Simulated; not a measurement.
# F3P2Y2, r2SCAN: a self-consistent calculation at fixed positions

Program: an electronic-structure code (development build), plane waves with its own PAW datasets. The cell is a known structure type with other elements put in, at an estimated volume. It was generated, and needn't be a real material.

## Input

Lengths are in Å, energies in eV and positions fractional. Keys for the starting density, mixing and convergence are left out.

```yaml
crystal:
  lattice:
    - [3.796895, 0.0, 0.0]
    - [1.898448, -7.674634, 0.0]
    - [0.0, 0.0, -4.048906]
  atoms:
    - { symbol: F, position: [0.0, 0.0, 0.0] }
    - { symbol: P, position: [0.1048, 0.7904, 0.0] }
    - { symbol: P, position: [0.8952, 0.2096, 0.0] }
    - { symbol: F, position: [0.2175, 0.565, 0.0] }
    - { symbol: F, position: [0.7825, 0.435, 0.0] }
    - { symbol: "Y", position: [0.36452, 0.27096, 0.5] }
    - { symbol: "Y", position: [0.63548, 0.72904, 0.5] }
kpoints:
  mp_grid: { grid: [5, 3, 5], shift: [0.0, 0.0, 0.5] }
magnetization:
  spin_polarized: false
scf:
  occupations: { method: fermi_dirac, width: 0.105 }
  lower_state_search: "off"
hamiltonian:
  pseudopotentials: { kind: paw }
  xc: r2scan
basis:
  ecutwfc: 500
```

## Result

- Free energy: -11666.3467 eV per cell, -1666.6210 eV per atom (its zero depends on the PAW datasets)
- Energy extrapolated to zero smearing: -11666.2896 eV per cell
- Valence electrons: 53
- k-points at the start of the run: 24
- Spin: not polarised

Electrons near each atom are the smooth valence density's integral over a sphere (radii in Å: F 0.96, P 1.39, Y 1.40). The spheres may overlap, only waves up to 11 Å⁻¹ are summed, and the values aren't ionic charges.

| Atom | Electrons |
|---|---|
| F 1 | 7.05 |
| P 2 | 6.42 |
| P 3 | 6.42 |
| F 4 | 6.82 |
| F 5 | 6.82 |
| Y 6 | 8.86 |
| Y 7 | 8.86 |

Long-wave Fourier components of the smooth valence density, as its integral over the cell times exp(-iG·r), in electrons:

| h k l | d, Å | Re | Im |
|---|---|---|---|
| 0 1 0 | 7.675 | -5.94 | 0.00 |
| 0 0 1 | 4.049 | 10.3 | 0.00 |
| 0 2 0 | 3.837 | -4.18 | 0.00 |
| 1 0 0 | 3.686 | 3.84 | 0.00 |
| 1 1 0 | 3.686 | 3.84 | 0.00 |
| 0 1 1 | 3.581 | -2.24 | 0.00 |
| 0 1 -1 | 3.581 | -2.24 | 0.00 |
| 1 2 0 | 3.049 | 6.50 | 0.00 |
| 1 -1 0 | 3.049 | 6.50 | 0.00 |
| 0 2 1 | 2.785 | 19.0 | 0.00 |
| 0 2 -1 | 2.785 | 19.0 | 0.00 |
| 1 0 1 | 2.726 | 15.1 | 0.00 |
| 1 0 -1 | 2.726 | 15.1 | 0.00 |
| 1 1 1 | 2.726 | 15.1 | 0.00 |

This state isn't known to be the ground state.
